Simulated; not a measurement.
# RbMnO3, PBEsol +U: a self-consistent calculation at fixed positions

Program: an electronic-structure code (development build), plane waves with its own PAW datasets. The cell is a known structure type with other elements put in, then strained and with its atoms displaced. It was generated, and needn't be a real material.

## Input

Lengths are in Å, energies in eV and positions fractional. Keys for the starting density, mixing and convergence are left out.

```yaml
crystal:
  lattice:
    - [3.944958, -0.003102, 0.007167]
    - [-0.003102, 3.948727, 0.01044]
    - [0.007715, 0.011238, 4.227597]
  atoms:
    - { symbol: Rb, position: [0.023272, 0.00985, 0.995936] }
    - { symbol: Mn, position: [0.511162, 0.523087, 0.534665], spin: 4.5 }
    - { symbol: O, position: [0.49256, 0.505028, 0.945503] }
    - { symbol: O, position: [0.503671, 0.98947, 0.475755] }
    - { symbol: O, position: [0.993298, 0.495819, 0.468445] }
kpoints:
  mp_grid: { grid: [5, 5, 4], shift: [0.5, 0.5, 0.0] }
magnetization:
  spin_polarized: true
scf:
  occupations: { method: fermi_dirac, width: 0.0166 }
hamiltonian:
  pseudopotentials: { kind: paw }
  xc: pbesol
  hubbard:
    projectors: all-electron-ortho-atomic
    sites:
      - { species: Mn, l: d, u_eff: 4.89 }
      - { species: O, l: p, u_eff: 0.0 }
    v: [{ species: [Mn, O], l: [d, p], v: 0.97, r_cut: 2.087 }]
basis:
  ecutwfc: 420
```

## Result

- Free energy: -8764.3303 eV per cell, -1752.8661 eV per atom (its zero depends on the PAW datasets)
- Energy extrapolated to zero smearing: -8764.3280 eV per cell
- Valence electrons: 42
- k-points at the start of the run: 51
- Spin: collinear
- Total spin moment of the cell: about 2.0 μB

Electrons near each atom are the smooth valence density's integral over a sphere (radii in Å: Rb 1.40, Mn 1.40, O 0.95). The spheres may overlap, only waves up to 11 Å⁻¹ are summed, and the values aren't ionic charges. The spin moments are the program's own, from other spheres that don't overlap.

| Atom | Electrons | Spin moment, μB |
|---|---|---|
| Rb 1 | 7.56 | -0.01 |
| Mn 2 | 15.31 | 2.60 |
| O 3 | 5.57 | -0.25 |
| O 4 | 5.53 | -0.39 |
| O 5 | 5.51 | -0.42 |

Long-wave Fourier components of the smooth valence density, as its integral over the cell times exp(-iG·r), in electrons:

| h k l | d, Å | Re | Im |
|---|---|---|---|
| 0 0 1 | 4.228 | -11.1 | 2.71 |
| 0 1 0 | 3.949 | -11.0 | 1.72 |
| 1 0 0 | 3.945 | -11.1 | 0.11 |
| 0 1 1 | 2.893 | 9.13 | -5.05 |
| 1 0 1 | 2.889 | 9.54 | -5.48 |
| 1 0 -1 | 2.879 | 9.52 | 2.02 |
| 0 1 -1 | 2.878 | 9.72 | 1.63 |
| 1 -1 0 | 2.793 | 9.21 | 1.07 |
| 1 1 0 | 2.789 | 8.95 | -3.31 |
| 1 1 1 | 2.335 | 5.22 | 6.10 |
| 1 -1 -1 | 2.332 | 4.95 | -5.29 |
| 1 -1 1 | 2.329 | 4.56 | 3.56 |
| 1 1 -1 | 2.321 | 4.53 | -2.66 |
| 0 0 2 | 2.114 | 17.7 | 1.02 |

This state isn't known to be the ground state.
